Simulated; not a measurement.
# LaS2Cs, r2SCAN: a self-consistent calculation at fixed positions

Program: an electronic-structure code (development build), plane waves with its own PAW datasets. The cell is a known structure type with other elements put in, then strained and with its atoms displaced. It was generated, and needn't be a real material.

## Input

Lengths are in Å, energies in eV and positions fractional. Keys for the starting density, mixing and convergence are left out.

```yaml
crystal:
  lattice:
    - [4.355941, 0.014018, -0.014632]
    - [-2.165831, 3.831459, 0.023124]
    - [-2.199957, 1.304957, 7.986557]
  atoms:
    - { symbol: La, position: [0.539347, 0.502348, 0.498345] }
    - { symbol: S, position: [0.241041, 0.759121, 0.714829] }
    - { symbol: S, position: [0.772236, 0.275671, 0.300606] }
    - { symbol: Cs, position: [0.991092, 0.966133, 0.97998] }
kpoints:
  mp_grid: { grid: [5, 5, 3], shift: [0.0, 0.0, 0.0] }
magnetization:
  spin_polarized: false
scf:
  occupations: { method: tetrahedron }
  lower_state_search: "off"
hamiltonian:
  pseudopotentials: { kind: paw }
  xc: r2scan
basis:
  ecutwfc: 500
```

## Result

- Free energy: -13770.5503 eV per cell, -3442.6376 eV per atom (its zero depends on the PAW datasets)
- Valence electrons: 32
- k-points at the start of the run: 38
- Spin: not polarised

Electrons near each atom are the smooth valence density's integral over a sphere (radii in Å: La 1.40, S 1.32, Cs 1.40). The spheres may overlap, only waves up to 11 Å⁻¹ are summed, and the values aren't ionic charges.

| Atom | Electrons |
|---|---|
| La 1 | 8.07 |
| S 2 | 5.34 |
| S 3 | 5.34 |
| Cs 4 | 6.72 |

Long-wave Fourier components of the smooth valence density, as its integral over the cell times exp(-iG·r), in electrons:

| h k l | d, Å | Re | Im |
|---|---|---|---|
| 0 0 1 | 7.974 | -4.67 | 0.99 |
| 0 0 2 | 3.987 | 3.57 | 1.92 |
| 0 1 0 | 3.785 | -1.56 | 1.05 |
| 1 0 0 | 3.751 | -0.15 | 1.53 |
| 1 -1 -1 | 3.737 | 0.61 | 0.31 |
| 0 1 1 | 3.663 | 2.46 | 2.45 |
| 1 0 -1 | 3.623 | 2.12 | -1.68 |
| 1 -1 0 | 3.592 | 2.00 | -2.34 |
| 0 1 -1 | 3.218 | 13.8 | -0.17 |
| 1 -1 -2 | 3.208 | 12.6 | -1.54 |
| 1 0 1 | 3.204 | 13.3 | -0.94 |
| 0 1 2 | 3.006 | 1.67 | 0.66 |
| 1 0 -2 | 2.978 | 1.38 | 0.64 |
| 1 -1 1 | 2.951 | 0.75 | 0.81 |

This state isn't known to be the ground state.
